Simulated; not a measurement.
# Sr2SbTaO6, a composed functional: a self-consistent calculation at fixed positions

Program: an electronic-structure code (development build), plane waves with its own PAW datasets. The cell is a known structure type with other elements put in, then strained and with its atoms displaced. It was generated, and needn't be a real material.

## Input

Lengths are in Å, energies in eV and positions fractional. Keys for the starting density, mixing and convergence are left out.

```yaml
crystal:
  lattice:
    - [0.00591, 5.85295, 0.065379]
    - [5.913332, 0.00591, -0.030264]
    - [2.981048, 2.883141, -4.12929]
  atoms:
    - { symbol: Sr, position: [0.722455, 0.249371, 0.482099] }
    - { symbol: Sr, position: [0.249954, 0.751224, 0.510047] }
    - { symbol: Sb, position: [0.014996, 0.001363, 0.996438] }
    - { symbol: Ta, position: [0.492211, 0.516814, 0.005494] }
    - { symbol: O, position: [0.25655, 0.284562, 0.458358] }
    - { symbol: O, position: [0.734213, 0.753152, 0.502807] }
    - { symbol: O, position: [0.227942, 0.256489, 0.984006] }
    - { symbol: O, position: [0.271562, 0.764298, 0.008473] }
    - { symbol: O, position: [0.733754, 0.746221, 0.990508] }
    - { symbol: O, position: [0.737375, 0.218573, 0.007628] }
kpoints:
  mp_grid: { grid: [2, 2, 3], shift: [0, 0, 0] }
magnetization:
  spin_polarized: false
scf:
  occupations: { method: fermi_dirac }
hamiltonian:
  pseudopotentials: { kind: paw }
  xc:
    exchange: pbe
    correlation: pbe
    exx: { coeff: 0.387, omega: 0.184 }
basis:
  ecutwfc: 420
```

## Result

The hybrid ran on the mesh above. Its free energy and density were then corrected to a 4×4×4 mesh, by adding the change that a PBE run showed between the two meshes.

- Free energy: -26930.7782 eV per cell, -2693.0778 eV per atom (its zero depends on the PAW datasets)
- Valence electrons: 84
- k-points at the start of the run: 8
- Spin: not polarised

Electrons near each atom are the smooth valence density's integral over a sphere (radii in Å: Sr 1.40, Sb 1.40, Ta 1.40, O 0.95). The spheres may overlap, only waves up to 11 Å⁻¹ are summed, and the values aren't ionic charges.

| Atom | Electrons |
|---|---|
| Sr 1 | 7.92 |
| Sr 2 | 7.92 |
| Sb 3 | 13.66 |
| Ta 4 | 11.71 |
| O 5 | 5.83 |
| O 6 | 5.77 |
| O 7 | 5.81 |
| O 8 | 5.85 |
| O 9 | 5.80 |
| O 10 | 5.73 |

Long-wave Fourier components of the smooth valence density, as its integral over the cell times exp(-iG·r), in electrons:

| h k l | d, Å | Re | Im |
|---|---|---|---|
| 0 1 1 | 4.838 | 2.17 | 1.45 |
| 1 0 0 | 4.832 | -0.68 | -1.54 |
| 0 1 0 | 4.791 | 2.64 | 1.12 |
| 1 0 1 | 4.731 | 3.15 | -0.55 |
| 1 1 1 | 4.164 | 17.6 | -4.88 |
| 1 -1 0 | 4.155 | 17.3 | 3.05 |
| 0 0 1 | 4.146 | 17.7 | -1.28 |
| 1 -1 -1 | 2.969 | 14.8 | 1.23 |
| 0 2 1 | 2.957 | 14.9 | -3.30 |
| 1 1 0 | 2.951 | 14.7 | -0.45 |
| 2 0 1 | 2.926 | 14.8 | 0.40 |
| 1 1 2 | 2.925 | 14.4 | -4.52 |
| 1 -1 1 | 2.901 | 14.7 | 1.85 |
| 1 -2 -1 | 2.527 | 0.68 | -2.33 |

This state isn't known to be the ground state.
